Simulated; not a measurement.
# Ni, PBE: a self-consistent calculation at fixed positions

Program: an electronic-structure code (development build), plane waves with its own PAW datasets. The cell is a known structure type with other elements put in, then strained and with its atoms displaced. It was generated, and needn't be a real material.

## Input

Lengths are in Å, energies in eV and positions fractional. Keys for the starting density, mixing and convergence are left out.

```yaml
crystal:
  lattice:
    - [-0.072314, 1.759996, 1.733887]
    - [1.744383, -0.102079, 1.763651]
    - [1.734972, 1.780349, -0.092667]
  atoms:
    - { symbol: Ni, position: [0.984158, 0.994096, 0.026014] }
kpoints:
  mp_grid: { grid: [8, 8, 8], shift: [0.0, 0.5, 0.5] }
magnetization:
  spin_polarized: false
scf:
  occupations: { method: fermi_dirac }
  lower_state_search: "off"
hamiltonian:
  pseudopotentials: { kind: paw }
  xc: pbe
basis:
  ecutwfc: 420
```

## Result

- Free energy: -5839.6627 eV per cell, -5839.6627 eV per atom (its zero depends on the PAW datasets)
- Energy extrapolated to zero smearing: -5839.6191 eV per cell
- Valence electrons: 18
- k-points at the start of the run: 256
- Spin: not polarised

Electrons near each atom are the smooth valence density's integral over a sphere (radii in Å: Ni 1.38). The spheres may overlap, only waves up to 11 Å⁻¹ are summed, and the values aren't ionic charges.

| Atom | Electrons |
|---|---|
| Ni 1 | 17.80 |

Long-wave Fourier components of the smooth valence density, as its integral over the cell times exp(-iG·r), in electrons:

| h k l | d, Å | Re | Im |
|---|---|---|---|
| 0 1 0 | 2.126 | 11.0 | 0.41 |
| 0 0 1 | 2.113 | 10.8 | -1.77 |
| 1 0 0 | 2.083 | 10.7 | 1.07 |
| 1 1 1 | 1.973 | 10.3 | -0.28 |
| 1 0 1 | 1.817 | 9.58 | -0.61 |
| 1 1 0 | 1.791 | 9.39 | 1.29 |
| 0 1 1 | 1.774 | 9.31 | -1.18 |
| 0 1 -1 | 1.322 | 6.46 | 1.31 |
| 1 -1 0 | 1.300 | 6.41 | 0.40 |
| 1 0 -1 | 1.285 | 6.09 | 1.64 |
| 1 1 2 | 1.240 | 5.85 | -1.13 |
| 1 2 1 | 1.237 | 5.93 | 0.06 |
| 2 1 1 | 1.234 | 5.89 | 0.43 |
| 1 -1 1 | 1.124 | 4.95 | -0.50 |

This state isn't known to be the ground state.
